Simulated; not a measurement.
# NaBr6YCs2, a composed functional: a self-consistent calculation at fixed positions

Program: an electronic-structure code (development build), plane waves with its own PAW datasets. The cell is strained, with displaced atoms. It was generated, and needn't be a real material.

## Input

Lengths are in Å, energies in eV and positions fractional. Keys for the starting density, mixing and convergence are left out.

```yaml
crystal:
  lattice:
    - [-6.4e-05, 5.562046, 5.560977]
    - [5.564634, -0.000811, 5.561724]
    - [5.563102, 5.56126, 0.000721]
  atoms:
    - { symbol: Na, position: [0.504474, 0.480471, 0.495694] }
    - { symbol: Br, position: [0.719117, 0.211317, 0.268363] }
    - { symbol: Br, position: [0.220727, 0.727329, 0.280332] }
    - { symbol: Br, position: [0.285509, 0.727981, 0.74455] }
    - { symbol: Br, position: [0.72741, 0.197043, 0.784966] }
    - { symbol: Br, position: [0.248443, 0.235412, 0.735611] }
    - { symbol: Br, position: [0.726729, 0.824657, 0.207869] }
    - { symbol: "Y", position: [0.963281, 0.008186, 0.999066] }
    - { symbol: Cs, position: [0.237514, 0.286777, 0.217804] }
    - { symbol: Cs, position: [0.7496, 0.778768, 0.71254] }
kpoints:
  mp_grid: { grid: [3, 3, 3], shift: [0.0, 0.0, 0.0] }
magnetization:
  spin_polarized: false
scf:
  occupations: { method: fermi_dirac, width: 0.0176 }
  lower_state_search: "off"
hamiltonian:
  pseudopotentials: { kind: paw }
  xc: { exchange: r2scan, correlation: pbe }
basis:
  ecutwfc: 500
```

## Result

- Free energy: -33493.1070 eV per cell, -3349.3107 eV per atom (its zero depends on the PAW datasets)
- Energy extrapolated to zero smearing: -33493.1070 eV per cell
- Valence electrons: 80
- k-points at the start of the run: 14
- Spin: not polarised

Electrons near each atom are the smooth valence density's integral over a sphere (radii in Å: Na 1.40, Br 1.40, Y 1.40, Cs 1.40). The spheres may overlap, only waves up to 11 Å⁻¹ are summed, and the values aren't ionic charges.

| Atom | Electrons |
|---|---|
| Na 1 | 8.29 |
| Br 2 | 6.23 |
| Br 3 | 6.16 |
| Br 4 | 6.16 |
| Br 5 | 6.27 |
| Br 6 | 6.18 |
| Br 7 | 6.35 |
| Y 8 | 9.03 |
| Cs 9 | 6.69 |
| Cs 10 | 6.70 |

Long-wave Fourier components of the smooth valence density, as its integral over the cell times exp(-iG·r), in electrons:

| h k l | d, Å | Re | Im |
|---|---|---|---|
| 0 1 0 | 6.424 | 5.31 | -1.52 |
| 1 0 0 | 6.423 | -2.01 | 2.07 |
| 1 1 1 | 6.423 | 3.64 | 0.79 |
| 0 0 1 | 6.422 | 0.77 | 0.03 |
| 0 1 1 | 5.564 | 14.6 | -0.81 |
| 1 0 1 | 5.562 | 14.4 | 1.37 |
| 1 1 0 | 5.561 | 13.8 | 11.7 |
| 1 -1 0 | 3.934 | 13.4 | 7.56 |
| 1 2 1 | 3.934 | 14.7 | 3.12 |
| 1 1 2 | 3.933 | 13.8 | 6.15 |
| 1 0 -1 | 3.933 | 13.9 | 3.29 |
| 0 1 -1 | 3.933 | 15.3 | -2.29 |
| 2 1 1 | 3.933 | 13.7 | 1.03 |
| 0 2 1 | 3.355 | 3.79 | -2.93 |

This state isn't known to be the ground state.
